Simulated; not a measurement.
# Se8Al4Li4, PBE: a self-consistent calculation at fixed positions

Program: an electronic-structure code (development build), plane waves with its own PAW datasets. The cell matches entry 4321118 of the Crystallography Open Database, at 1.022 times its volume per atom.

## Input

Lengths are in Å, energies in eV and positions fractional. Keys for the starting density, mixing and convergence are left out.

```yaml
crystal:
  lattice:
    - [6.872702, 0.0, 0.0]
    - [0.0, 8.326256, 0.0]
    - [0.0, 0.0, 6.571314]
  atoms:
    - { symbol: Se, position: [0.0637, 0.1152, 0.6337] }
    - { symbol: Se, position: [0.9363, 0.8848, 0.1337] }
    - { symbol: Se, position: [0.4363, 0.6152, 0.1337] }
    - { symbol: Se, position: [0.5637, 0.3848, 0.6337] }
    - { symbol: Se, position: [0.406, 0.1371, 0.1131] }
    - { symbol: Se, position: [0.594, 0.8629, 0.6131] }
    - { symbol: Se, position: [0.094, 0.6371, 0.6131] }
    - { symbol: Se, position: [0.906, 0.3629, 0.1131] }
    - { symbol: Al, position: [0.0735, 0.1256, 0.0] }
    - { symbol: Al, position: [0.9265, 0.8744, 0.5] }
    - { symbol: Al, position: [0.4265, 0.6256, 0.5] }
    - { symbol: Al, position: [0.5735, 0.3744, 0.0] }
    - { symbol: Li, position: [0.0849, 0.6188, 0.003] }
    - { symbol: Li, position: [0.9151, 0.3812, 0.503] }
    - { symbol: Li, position: [0.4151, 0.1188, 0.503] }
    - { symbol: Li, position: [0.5849, 0.8812, 0.003] }
kpoints:
  mp_grid: { grid: [3, 2, 3], shift: [0.5, 0.5, 0.0] }
magnetization:
  spin_polarized: false
scf:
  occupations: { method: fermi_dirac }
  lower_state_search: "off"
hamiltonian:
  pseudopotentials: { kind: paw }
  xc: pbe
basis:
  ecutwfc: 420
```

## Result

- Free energy: -46738.9180 eV per cell, -2921.1824 eV per atom (its zero depends on the PAW datasets)
- Energy extrapolated to zero smearing: -46738.9180 eV per cell
- Valence electrons: 152
- k-points at the start of the run: 4
- Spin: not polarised

Electrons near each atom are the smooth valence density's integral over a sphere (radii in Å: Se 1.40, Al 1.40, Li 1.40). The spheres may overlap, only waves up to 11 Å⁻¹ are summed, and the values aren't ionic charges.

| Atom | Electrons |
|---|---|
| Se 1 | 15.18 |
| Se 2 | 15.18 |
| Se 3 | 15.18 |
| Se 4 | 15.18 |
| Se 5 | 15.18 |
| Se 6 | 15.18 |
| Se 7 | 15.18 |
| Se 8 | 15.18 |
| Al 9 | 2.24 |
| Al 10 | 2.24 |
| Al 11 | 2.24 |
| Al 12 | 2.24 |
| Li 13 | 2.75 |
| Li 14 | 2.75 |
| Li 15 | 2.75 |
| Li 16 | 2.75 |

Long-wave Fourier components of the smooth valence density, as its integral over the cell times exp(-iG·r), in electrons:

| h k l | d, Å | Re | Im |
|---|---|---|---|
| 1 1 0 | 5.300 | 6.47 | 0.00 |
| 1 -1 0 | 5.300 | 6.47 | 0.00 |
| 0 1 1 | 5.158 | 0.00 | -5.49 |
| 0 1 -1 | 5.158 | 0.00 | -5.49 |
| 0 2 0 | 4.163 | -0.83 | 0.00 |
| 1 1 1 | 4.126 | -0.84 | -2.33 |
| 1 1 -1 | 4.126 | 0.84 | -2.33 |
| 1 -1 1 | 4.126 | -0.84 | -2.33 |
| 1 -1 -1 | 4.126 | 0.84 | -2.33 |
| 1 2 0 | 3.561 | -50.9 | 0.00 |
| 1 -2 0 | 3.561 | 50.9 | 0.00 |
| 2 0 0 | 3.436 | 56.6 | 0.00 |
| 0 0 2 | 3.286 | 12.0 | -92.1 |
| 2 1 0 | 3.176 | 13.9 | 0.00 |

This state isn't known to be the ground state.
